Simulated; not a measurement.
# Tl2Br2, a composed functional: a self-consistent calculation at fixed positions

Program: an electronic-structure code (development build), plane waves with its own PAW datasets. The cell is a known structure type with other elements put in, at an estimated volume, with no exact symmetry. It was generated, and needn't be a real material.

## Input

Lengths are in Å, energies in eV and positions fractional. Keys for the starting density, mixing and convergence are left out.

```yaml
crystal:
  lattice:
    - [4.04109275, -0.06185757, -3.99006636]
    - [-0.04145932, 4.01741569, 0.02039724]
    - [4.0525121, -0.02106208, 4.00148571]
  atoms:
    - { symbol: Tl, position: [0.992932, 0.976093, 0.973498] }
    - { symbol: Tl, position: [0.482257, 0.001014, 0.518138] }
    - { symbol: Br, position: [0.993362, 0.4865, 0.506603] }
    - { symbol: Br, position: [0.506957, 0.491189, 0.002093] }
kpoints:
  mp_grid: { grid: [3, 5, 3], shift: [0.0, 0.0, 0.0] }
magnetization:
  spin_polarized: false
scf:
  occupations: { method: gaussian, width: 0.0771 }
  lower_state_search: "off"
hamiltonian:
  pseudopotentials: { kind: paw }
  xc:
    exchange: { pbe: { weight: 1.0, kappa: 0.723, mu: 0.1878 } }
    correlation: lda
basis:
  ecutwfc: 420
```

## Result

- Free energy: -28582.1313 eV per cell, -7145.5328 eV per atom (its zero depends on the PAW datasets)
- Energy extrapolated to zero smearing: -28582.1313 eV per cell
- Valence electrons: 40
- k-points at the start of the run: 23
- Spin: not polarised

Electrons near each atom are the smooth valence density's integral over a sphere (radii in Å: Tl 1.40, Br 1.40). The spheres may overlap, only waves up to 11 Å⁻¹ are summed, and the values aren't ionic charges.

| Atom | Electrons |
|---|---|
| Tl 1 | 11.14 |
| Tl 2 | 11.13 |
| Br 3 | 6.07 |
| Br 4 | 6.07 |

Long-wave Fourier components of the smooth valence density, as its integral over the cell times exp(-iG·r), in electrons:

| h k l | d, Å | Re | Im |
|---|---|---|---|
| 0 0 1 | 5.695 | -0.07 | 3.09 |
| 1 0 0 | 5.678 | 0.06 | -0.23 |
| 1 0 1 | 4.046 | 8.73 | 2.08 |
| 0 1 0 | 4.017 | 8.82 | 0.65 |
| 1 0 -1 | 3.996 | 8.61 | 0.67 |
| 1 -1 0 | 3.313 | 0.00 | -1.89 |
| 0 1 -1 | 3.293 | 0.02 | -0.73 |
| 0 1 1 | 3.271 | -0.32 | 3.23 |
| 1 1 0 | 3.246 | -0.07 | 0.27 |
| 1 -1 1 | 2.880 | 18.6 | -0.11 |
| 1 -1 -1 | 2.847 | 17.9 | -0.49 |
| 0 0 2 | 2.847 | 17.8 | 0.37 |
| 2 0 0 | 2.839 | 18.0 | 2.00 |
| 1 1 1 | 2.822 | 17.7 | 2.43 |

This state isn't known to be the ground state.
